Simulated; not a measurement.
# ZnGe2Ir2, a composed functional: a self-consistent calculation at fixed positions

Program: an electronic-structure code (development build), plane waves with its own PAW datasets. The cell is a known structure type with other elements put in, then strained and with its atoms displaced. It was generated, and needn't be a real material.

## Input

Lengths are in Å, energies in eV and positions fractional. Keys for the starting density, mixing and convergence are left out.

```yaml
crystal:
  lattice:
    - [-0.062853, 4.052613, -0.044049]
    - [4.037294, -0.062853, -0.015713]
    - [2.005681, 2.046632, -4.766283]
  atoms:
    - { symbol: Zn, position: [0.986061, 0.007298, 0.983519] }
    - { symbol: Ge, position: [0.326963, 0.378506, 0.285164] }
    - { symbol: Ge, position: [0.595104, 0.676229, 0.717918] }
    - { symbol: Ir, position: [0.695352, 0.223081, 0.532347] }
    - { symbol: Ir, position: [0.309351, 0.773076, 0.455532] }
kpoints:
  mp_grid: { grid: [5, 5, 4], shift: [0.5, 0.0, 0.5] }
magnetization:
  spin_polarized: false
scf:
  occupations: { method: fermi_dirac }
  lower_state_search: "off"
hamiltonian:
  pseudopotentials: { kind: paw }
  xc: { exchange: { slater: 0.52, b88: 0.48 }, correlation: lda }
basis:
  ecutwfc: 420
```

## Result

- Free energy: -35560.3866 eV per cell, -7112.0773 eV per atom (its zero depends on the PAW datasets)
- Energy extrapolated to zero smearing: -35560.3478 eV per cell
- Valence electrons: 74
- k-points at the start of the run: 50
- Spin: not polarised

Electrons near each atom are the smooth valence density's integral over a sphere (radii in Å: Zn 1.40, Ge 1.40, Ir 1.40). The spheres may overlap, only waves up to 11 Å⁻¹ are summed, and the values aren't ionic charges.

| Atom | Electrons |
|---|---|
| Zn 1 | 11.00 |
| Ge 2 | 14.22 |
| Ge 3 | 14.53 |
| Ir 4 | 16.77 |
| Ir 5 | 16.84 |

Long-wave Fourier components of the smooth valence density, as its integral over the cell times exp(-iG·r), in electrons:

| h k l | d, Å | Re | Im |
|---|---|---|---|
| 0 0 1 | 4.735 | -21.2 | 0.09 |
| 1 0 1 | 3.754 | -0.46 | -1.13 |
| 0 1 1 | 3.724 | -2.74 | 3.21 |
| 0 1 0 | 3.702 | 0.47 | 1.80 |
| 1 0 0 | 3.695 | -13.1 | -2.52 |
| 1 -1 0 | 2.905 | 6.48 | 9.39 |
| 1 1 1 | 2.815 | 8.58 | 1.72 |
| 1 0 2 | 2.517 | 24.7 | 5.87 |
| 0 1 2 | 2.497 | 17.1 | -2.13 |
| 1 -1 1 | 2.487 | 18.7 | -0.21 |
| 0 1 -1 | 2.477 | 16.6 | -3.54 |
| 1 -1 -1 | 2.465 | 20.0 | -1.62 |
| 1 0 -1 | 2.464 | 30.9 | 3.17 |
| 1 1 2 | 2.443 | 19.3 | 2.81 |

This state isn't known to be the ground state.
